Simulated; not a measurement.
# DyC4O4F2, r2SCAN: a self-consistent calculation at fixed positions

Program: an electronic-structure code (development build), plane waves with its own PAW datasets. The system is an isolated atom, molecule or cluster in a periodic box.

## Input

Lengths are in Å, energies in eV and positions fractional. Keys for the starting density, mixing and convergence are left out.

```yaml
crystal:
  lattice:
    - [16.422062, 0.0, 0.0]
    - [0.0, 16.608717, 0.0]
    - [0.0, 0.0, 13.768565]
  atoms:
    - { symbol: Dy, position: [0.503142565, 0.49674015, 0.502531884], spin: 5 }
    - { symbol: C, position: [0.507294876, 0.64663976, 0.54953741] }
    - { symbol: O, position: [0.509447413, 0.710754214, 0.584598018] }
    - { symbol: C, position: [0.639985883, 0.471824536, 0.585912323] }
    - { symbol: O, position: [0.707466609, 0.461250324, 0.616057437] }
    - { symbol: C, position: [0.48738649, 0.352153258, 0.450144017] }
    - { symbol: O, position: [0.479067403, 0.289245786, 0.431201994] }
    - { symbol: C, position: [0.362714724, 0.536825747, 0.427233357] }
    - { symbol: O, position: [0.292533391, 0.543354511, 0.392149994] }
    - { symbol: F, position: [0.562913728, 0.53084334, 0.348910836] }
    - { symbol: F, position: [0.432886314, 0.472101217, 0.651089164] }
kpoints:
  mp_grid: { grid: [1, 1, 1], shift: [0.0, 0.0, 0.0] }
magnetization:
  spin_polarized: true
scf:
  occupations: { method: fermi_dirac, width: 0.0146 }
hamiltonian:
  pseudopotentials: { kind: paw }
  xc: r2scan
basis:
  ecutwfc: 500
```

## Result

- Free energy: -15512.9574 eV per cell, -1410.2689 eV per atom (its zero depends on the PAW datasets)
- Energy extrapolated to zero smearing: -15512.9505 eV per cell
- Valence electrons: 74
- k-points at the start of the run: 1
- Spin: collinear
- Total spin moment of the cell: about 5.7 μB

Electrons near each atom are the smooth valence density's integral over a sphere (radii in Å: Dy 1.40, C 1.06, O 0.95, F 0.96). The spheres may overlap, only waves up to 11 Å⁻¹ are summed, and the values aren't ionic charges. The spin moments are the program's own, from other spheres that don't overlap.

| Atom | Electrons | Spin moment, μB |
|---|---|---|
| Dy 1 | 17.62 | 4.83 |
| C 2 | 4.57 | 0.01 |
| O 3 | 5.92 | 0.02 |
| C 4 | 4.44 | 0.02 |
| O 5 | 5.87 | 0.03 |
| C 6 | 5.06 | 0.00 |
| O 7 | 6.09 | 0.02 |
| C 8 | 4.15 | 0.02 |
| O 9 | 5.77 | 0.03 |
| F 10 | 6.64 | 0.00 |
| F 11 | 6.64 | 0.00 |

Long-wave Fourier components of the smooth valence density, as its integral over the cell times exp(-iG·r), in electrons:

| h k l | d, Å | Re | Im |
|---|---|---|---|
| 0 1 0 | 16.609 | -60.1 | 0.15 |
| 1 0 0 | 16.422 | -60.0 | -0.34 |
| 0 0 1 | 13.769 | -60.7 | 1.32 |
| 1 1 0 | 11.678 | 48.5 | -0.11 |
| 1 -1 0 | 11.678 | 45.4 | -0.09 |
| 0 1 1 | 10.600 | 46.4 | -0.80 |
| 0 1 -1 | 10.600 | 50.8 | 1.12 |
| 1 0 1 | 10.551 | 44.2 | -0.45 |
| 1 0 -1 | 10.551 | 56.1 | 1.51 |
| 1 1 1 | 8.906 | -30.7 | 0.28 |
| 1 1 -1 | 8.906 | -49.1 | -1.14 |
| 1 -1 1 | 8.906 | -36.2 | 0.68 |
| 1 -1 -1 | 8.906 | -38.6 | -0.28 |
| 0 2 0 | 8.304 | 36.0 | -0.20 |

This state isn't known to be the ground state.
